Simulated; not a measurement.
# Co2Cu4O6, r2SCAN: a self-consistent calculation at fixed positions

Program: an electronic-structure code (development build), plane waves with its own PAW datasets. The cell matches entry 2002500 of the Crystallography Open Database, at 0.977 times its volume per atom.

## Input

Lengths are in Å, energies in eV and positions fractional. Keys for the starting density, mixing and convergence are left out.

```yaml
crystal:
  lattice:
    - [9.3345726, 0.0, 0.0]
    - [0.0, 3.94882632, 0.0]
    - [0.0, 0.0, 3.17287168]
  atoms:
    - { symbol: Co, position: [0.25, 0.25, 0.3432] }
    - { symbol: Co, position: [0.75, 0.75, 0.6568] }
    - { symbol: Cu, position: [0.0843, 0.75, 0.8067] }
    - { symbol: Cu, position: [0.4157, 0.75, 0.8067] }
    - { symbol: Cu, position: [0.5843, 0.25, 0.1933] }
    - { symbol: Cu, position: [0.9157, 0.25, 0.1933] }
    - { symbol: O, position: [0.25, 0.75, 0.437] }
    - { symbol: O, position: [0.75, 0.25, 0.563] }
    - { symbol: O, position: [0.09, 0.25, 0.866] }
    - { symbol: O, position: [0.41, 0.25, 0.866] }
    - { symbol: O, position: [0.59, 0.75, 0.134] }
    - { symbol: O, position: [0.91, 0.75, 0.134] }
kpoints:
  mp_grid: { grid: [2, 5, 6], shift: [0.0, 0.5, 0.5] }
magnetization:
  spin_polarized: false
scf:
  occupations: { method: fermi_dirac }
  lower_state_search: "off"
hamiltonian:
  pseudopotentials: { kind: paw }
  xc: r2scan
total_charge: 2
basis:
  ecutwfc: 500
```

## Result

- Free energy: -40217.0458 eV per cell, -3351.4205 eV per atom (its zero depends on the PAW datasets)
- Energy extrapolated to zero smearing: -40216.9591 eV per cell
- Valence electrons: 144
- k-points at the start of the run: 18
- Spin: not polarised

Electrons near each atom are the smooth valence density's integral over a sphere (radii in Å: Co 1.39, Cu 1.40, O 0.95). The spheres may overlap, only waves up to 11 Å⁻¹ are summed, and the values aren't ionic charges.

| Atom | Electrons |
|---|---|
| Co 1 | 16.40 |
| Co 2 | 16.40 |
| Cu 3 | 18.87 |
| Cu 4 | 18.87 |
| Cu 5 | 18.87 |
| Cu 6 | 18.87 |
| O 7 | 5.65 |
| O 8 | 5.65 |
| O 9 | 5.61 |
| O 10 | 5.61 |
| O 11 | 5.61 |
| O 12 | 5.61 |

Long-wave Fourier components of the smooth valence density, as its integral over the cell times exp(-iG·r), in electrons:

| h k l | d, Å | Re | Im |
|---|---|---|---|
| 2 0 0 | 4.667 | 1.83 | 0.00 |
| 1 1 0 | 3.637 | 3.79 | 0.00 |
| 1 -1 0 | 3.637 | -3.79 | 0.00 |
| 0 0 1 | 3.173 | 10.3 | 0.00 |
| 1 0 1 | 3.004 | 10.3 | 0.00 |
| 1 0 -1 | 3.004 | -10.3 | 0.00 |
| 2 0 1 | 2.624 | 33.8 | 0.00 |
| 2 0 -1 | 2.624 | 33.8 | 0.00 |
| 0 1 1 | 2.473 | -53.5 | 0.00 |
| 0 1 -1 | 2.473 | 53.5 | 0.00 |
| 3 1 0 | 2.444 | 51.8 | 0.00 |
| 3 -1 0 | 2.444 | -51.8 | 0.00 |
| 1 1 1 | 2.391 | 9.09 | 0.00 |
| 1 1 -1 | 2.391 | 9.09 | 0.00 |

This state isn't known to be the ground state.
